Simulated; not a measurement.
# K2Fe4Se8Ta2, a composed functional: a self-consistent calculation at fixed positions

Program: an electronic-structure code (development build), plane waves with its own PAW datasets. The cell is a known structure type with other elements put in, at an estimated volume. It was generated, and needn't be a real material.

## Input

Lengths are in Å, energies in eV and positions fractional. Keys for the starting density, mixing and convergence are left out.

```yaml
crystal:
  lattice:
    - [-7.72633807, 0.0, 0.0]
    - [0.0, 0.0, 5.70752777]
    - [0.0, 9.49355458, 2.85376338]
  atoms:
    - { symbol: K, position: [0.75, 0.4399, 0.635] }
    - { symbol: K, position: [0.25, 0.0749, 0.365] }
    - { symbol: Fe, position: [0.0, 0.5208, 0.0] }
    - { symbol: Fe, position: [0.5, 0.5208, 0.0] }
    - { symbol: Se, position: [0.75, 0.0394, 0.4266] }
    - { symbol: Se, position: [0.25, 0.466, 0.5734] }
    - { symbol: Ta, position: [0.75, 0.3901, 0.221] }
    - { symbol: Ta, position: [0.25, 0.6111, 0.779] }
    - { symbol: Se, position: [0.9928, 0.8562, 0.781] }
    - { symbol: Se, position: [0.0072, 0.6372, 0.219] }
    - { symbol: Se, position: [0.5072, 0.8562, 0.781] }
    - { symbol: Se, position: [0.4928, 0.6372, 0.219] }
    - { symbol: Fe, position: [0.75, 0.893, 0.2162] }
    - { symbol: Fe, position: [0.25, 0.1092, 0.7838] }
    - { symbol: Se, position: [0.75, 0.2499, 0.0074] }
    - { symbol: Se, position: [0.25, 0.2573, 0.9926] }
kpoints:
  mp_grid: { grid: [3, 4, 2], shift: [0.0, 0.0, 0.0] }
magnetization:
  spin_polarized: false
scf:
  occupations: { method: fermi_dirac }
  lower_state_search: "off"
hamiltonian:
  pseudopotentials: { kind: paw }
  xc:
    exchange: { pbe: { weight: 1.0, kappa: 0.788, mu: 0.1675 } }
    correlation: lyp
basis:
  ecutwfc: 420
```

## Result

- Free energy: -84128.1087 eV per cell, -5258.0068 eV per atom (its zero depends on the PAW datasets)
- Energy extrapolated to zero smearing: -84127.8017 eV per cell
- Valence electrons: 236
- k-points at the start of the run: 12
- Spin: not polarised

Electrons near each atom are the smooth valence density's integral over a sphere (radii in Å: K 1.40, Fe 1.40, Se 1.40, Ta 1.40). The spheres may overlap, only waves up to 11 Å⁻¹ are summed, and the values aren't ionic charges.

| Atom | Electrons |
|---|---|
| K 1 | 7.80 |
| K 2 | 7.80 |
| Fe 3 | 15.66 |
| Fe 4 | 15.66 |
| Se 5 | 15.12 |
| Se 6 | 15.12 |
| Ta 7 | 11.46 |
| Ta 8 | 11.46 |
| Se 9 | 15.15 |
| Se 10 | 15.15 |
| Se 11 | 15.15 |
| Se 12 | 15.15 |
| Fe 13 | 15.64 |
| Fe 14 | 15.64 |
| Se 15 | 15.17 |
| Se 16 | 15.17 |

Long-wave Fourier components of the smooth valence density, as its integral over the cell times exp(-iG·r), in electrons:

| h k l | d, Å | Re | Im |
|---|---|---|---|
| 0 0 1 | 9.494 | 45.7 | 0.00 |
| 1 0 1 | 5.993 | 49.9 | 0.00 |
| 1 0 -1 | 5.993 | -49.9 | 0.00 |
| 0 1 0 | 5.466 | -23.8 | 6.70 |
| 0 1 1 | 5.466 | -23.8 | 6.70 |
| 0 0 2 | 4.747 | -23.9 | 0.00 |
| 1 1 0 | 4.462 | -5.34 | 16.1 |
| 1 1 1 | 4.462 | 5.34 | -16.1 |
| 1 -1 0 | 4.462 | 5.34 | 16.1 |
| 1 -1 -1 | 4.462 | -5.34 | -16.1 |
| 0 1 2 | 4.239 | -28.8 | -18.2 |
| 0 1 -1 | 4.239 | -28.8 | -18.2 |
| 1 0 2 | 4.045 | 10.4 | 0.00 |
| 1 0 -2 | 4.045 | -10.4 | 0.00 |

This state isn't known to be the ground state.
